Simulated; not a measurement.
# Ce2Ba2Se4O2, r2SCAN: a self-consistent calculation at fixed positions

Program: an electronic-structure code (development build), plane waves with its own PAW datasets. The cell is a known structure type with other elements put in, at an estimated volume. It was generated, and needn't be a real material.

## Input

Lengths are in Å, energies in eV and positions fractional. Keys for the starting density, mixing and convergence are left out.

```yaml
crystal:
  lattice:
    - [4.203416, 0.0, 0.0]
    - [0.0, 4.197278, 0.0]
    - [0.0, 0.0, 13.388211]
  atoms:
    - { symbol: Ce, position: [0.25, 0.25, 0.09857] }
    - { symbol: Ce, position: [0.75, 0.75, 0.90143] }
    - { symbol: Ba, position: [0.25, 0.25, 0.60786] }
    - { symbol: Ba, position: [0.75, 0.75, 0.39214] }
    - { symbol: Se, position: [0.25, 0.25, 0.408] }
    - { symbol: Se, position: [0.75, 0.75, 0.592] }
    - { symbol: Se, position: [0.25, 0.25, 0.7961] }
    - { symbol: Se, position: [0.75, 0.75, 0.2039] }
    - { symbol: O, position: [0.75, 0.25, 0.0] }
    - { symbol: O, position: [0.25, 0.75, 0.0] }
kpoints:
  mp_grid: { grid: [4, 4, 2], shift: [0.0, 0.5, 0.5] }
magnetization:
  spin_polarized: false
scf:
  occupations: { method: fermi_dirac, width: 0.0154 }
  lower_state_search: standard
hamiltonian:
  pseudopotentials: { kind: paw }
  xc: r2scan
basis:
  ecutwfc: 500
```

## Result

- Free energy: -48171.8396 eV per cell, -4817.1840 eV per atom (its zero depends on the PAW datasets)
- Energy extrapolated to zero smearing: -48171.8395 eV per cell
- Valence electrons: 120
- k-points at the start of the run: 6
- Spin: not polarised

Electrons near each atom are the smooth valence density's integral over a sphere (radii in Å: Ce 1.40, Ba 1.40, Se 1.40, O 0.95). The spheres may overlap, only waves up to 11 Å⁻¹ are summed, and the values aren't ionic charges.

| Atom | Electrons |
|---|---|
| Ce 1 | 9.11 |
| Ce 2 | 9.11 |
| Ba 3 | 7.69 |
| Ba 4 | 7.69 |
| Se 5 | 15.32 |
| Se 6 | 15.32 |
| Se 7 | 15.16 |
| Se 8 | 15.16 |
| O 9 | 5.63 |
| O 10 | 5.63 |

Long-wave Fourier components of the smooth valence density, as its integral over the cell times exp(-iG·r), in electrons:

| h k l | d, Å | Re | Im |
|---|---|---|---|
| 0 0 1 | 13.388 | -1.71 | 0.00 |
| 0 0 2 | 6.694 | 8.33 | 0.00 |
| 0 0 3 | 4.463 | -4.05 | 0.00 |
| 1 0 1 | 4.010 | 9.50 | 0.00 |
| 1 0 -1 | 4.010 | -9.50 | 0.00 |
| 0 1 1 | 4.005 | 9.50 | 0.00 |
| 0 1 -1 | 4.005 | -9.50 | 0.00 |
| 1 0 2 | 3.560 | 15.7 | 0.00 |
| 1 0 -2 | 3.560 | -15.7 | 0.00 |
| 0 1 2 | 3.556 | 15.7 | 0.00 |
| 0 1 -2 | 3.556 | -15.7 | 0.00 |
| 0 0 4 | 3.347 | -12.7 | 0.00 |
| 1 0 3 | 3.060 | -38.8 | 0.00 |
| 1 0 -3 | 3.060 | 38.8 | 0.00 |

This state isn't known to be the ground state.
